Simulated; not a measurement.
# NTlCa3, r2SCAN: a self-consistent calculation at fixed positions

Program: an electronic-structure code (development build), plane waves with its own PAW datasets. The cell is a known structure type with other elements put in, at an estimated volume. It was generated, and needn't be a real material.

## Input

Lengths are in Å, energies in eV and positions fractional. Keys for the starting density, mixing and convergence are left out.

```yaml
crystal:
  lattice:
    - [4.871256, 0.0, 0.0]
    - [0.0, 4.871256, 0.0]
    - [0.0, 0.0, 4.871256]
  atoms:
    - { symbol: "N", position: [0.5, 0.5, 0.5] }
    - { symbol: Tl, position: [0.0, 0.0, 0.0] }
    - { symbol: Ca, position: [0.0, 0.5, 0.5] }
    - { symbol: Ca, position: [0.5, 0.0, 0.5] }
    - { symbol: Ca, position: [0.5, 0.5, 0.0] }
kpoints:
  mp_grid: { grid: [4, 4, 4], shift: [0.0, 0.0, 0.0] }
magnetization:
  spin_polarized: false
scf:
  occupations: { method: fermi_dirac, width: 0.0453 }
  lower_state_search: "off"
hamiltonian:
  pseudopotentials: { kind: paw }
  xc: r2scan
basis:
  ecutwfc: 500
```

## Result

- Free energy: -17312.2401 eV per cell, -3462.4480 eV per atom (its zero depends on the PAW datasets)
- Energy extrapolated to zero smearing: -17312.2174 eV per cell
- Valence electrons: 48
- k-points at the start of the run: 10
- Spin: not polarised

Electrons near each atom are the smooth valence density's integral over a sphere (radii in Å: N 1.02, Tl 1.40, Ca 1.40). The spheres may overlap, only waves up to 11 Å⁻¹ are summed, and the values aren't ionic charges.

| Atom | Electrons |
|---|---|
| N 1 | 4.78 |
| Tl 2 | 11.39 |
| Ca 3 | 8.52 |
| Ca 4 | 8.52 |
| Ca 5 | 8.52 |

Long-wave Fourier components of the smooth valence density, as its integral over the cell times exp(-iG·r), in electrons:

| h k l | d, Å | Re | Im |
|---|---|---|---|
| 0 0 1 | 4.871 | -2.16 | 0.00 |
| 0 1 0 | 4.871 | -2.16 | 0.00 |
| 1 0 0 | 4.871 | -2.16 | 0.00 |
| 0 1 1 | 3.445 | 5.72 | 0.00 |
| 0 1 -1 | 3.445 | 5.72 | 0.00 |
| 1 0 1 | 3.445 | 5.72 | 0.00 |
| 1 0 -1 | 3.445 | 5.72 | 0.00 |
| 1 1 0 | 3.445 | 5.72 | 0.00 |
| 1 -1 0 | 3.445 | 5.72 | 0.00 |
| 1 1 1 | 2.812 | 18.9 | 0.00 |
| 1 1 -1 | 2.812 | 18.9 | 0.00 |
| 1 -1 1 | 2.812 | 18.9 | 0.00 |
| 1 -1 -1 | 2.812 | 18.9 | 0.00 |
| 0 0 2 | 2.436 | 22.0 | 0.00 |

This state isn't known to be the ground state.
